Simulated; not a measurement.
# B2Na2P4K4, PBE: a self-consistent calculation at fixed positions

Program: an electronic-structure code (development build), plane waves with its own PAW datasets. The cell matches entry 8103457 of the Crystallography Open Database, at 1.046 times its volume per atom.

## Input

Lengths are in Å, energies in eV and positions fractional. Keys for the starting density, mixing and convergence are left out.

```yaml
crystal:
  lattice:
    - [0.0, 5.078575, 0.0]
    - [6.375449, -2.539288, 0.0]
    - [-0.064732, 2.539288, -10.527758]
  atoms:
    - { symbol: B, position: [0.5, 0.0, 0.0] }
    - { symbol: Na, position: [0.29713, 0.46063, 0.86637] }
    - { symbol: Na, position: [0.70287, 0.53937, 0.13363] }
    - { symbol: P, position: [0.46684, 0.30779, 0.37411] }
    - { symbol: P, position: [0.53316, 0.69221, 0.62589] }
    - { symbol: K, position: [0.01732, 0.8547, 0.82006] }
    - { symbol: K, position: [0.98268, 0.1453, 0.17994] }
    - { symbol: B, position: [0.5, 0.5, 0.5] }
    - { symbol: P, position: [0.33593, 0.76023, 0.08837] }
    - { symbol: P, position: [0.66407, 0.23977, 0.91163] }
    - { symbol: K, position: [0.17723, 0.7629, 0.40844] }
    - { symbol: K, position: [0.82277, 0.2371, 0.59156] }
kpoints:
  mp_grid: { grid: [4, 3, 2], shift: [0.5, 0.5, 0.5] }
magnetization:
  spin_polarized: false
scf:
  occupations: { method: fermi_dirac }
  lower_state_search: "off"
hamiltonian:
  pseudopotentials: { kind: paw }
  xc: pbe
basis:
  ecutwfc: 420
```

## Result

- Free energy: -12463.4409 eV per cell, -1038.6201 eV per atom (its zero depends on the PAW datasets)
- Energy extrapolated to zero smearing: -12463.4408 eV per cell
- Valence electrons: 80
- k-points at the start of the run: 12
- Spin: not polarised

Electrons near each atom are the smooth valence density's integral over a sphere (radii in Å: B 1.15, Na 1.40, P 1.39, K 1.40). The spheres may overlap, only waves up to 11 Å⁻¹ are summed, and the values aren't ionic charges.

| Atom | Electrons |
|---|---|
| B 1 | 2.99 |
| Na 2 | 8.27 |
| Na 3 | 8.27 |
| P 4 | 4.65 |
| P 5 | 4.65 |
| K 6 | 7.81 |
| K 7 | 7.81 |
| B 8 | 3.00 |
| P 9 | 4.67 |
| P 10 | 4.67 |
| K 11 | 7.83 |
| K 12 | 7.83 |

Long-wave Fourier components of the smooth valence density, as the integral over the cell of the density times exp(-iG·r), in electrons:

| h k l | d, Å | Re | Im |
|---|---|---|---|
| 0 0 1 | 10.528 | 5.95 | 0.00 |
| 0 1 0 | 6.375 | -7.84 | 0.00 |
| 0 1 -1 | 5.468 | 0.40 | 0.00 |
| 0 1 1 | 5.439 | -1.11 | 0.00 |
| 0 0 2 | 5.264 | 3.07 | 0.00 |
| 1 -1 1 | 4.606 | 0.18 | 0.00 |
| 1 0 0 | 4.606 | 0.18 | 0.00 |
| 1 0 1 | 4.602 | 0.91 | 0.00 |
| 1 -1 0 | 4.602 | 0.91 | 0.00 |
| 0 1 -2 | 4.071 | 1.58 | 0.00 |
| 0 1 2 | 4.047 | -7.00 | 0.00 |
| 1 -1 2 | 3.920 | -2.85 | 0.00 |
| 1 0 -1 | 3.920 | -2.85 | 0.00 |
| 1 0 2 | 3.912 | 11.8 | 0.00 |

This state isn't known to be the ground state.
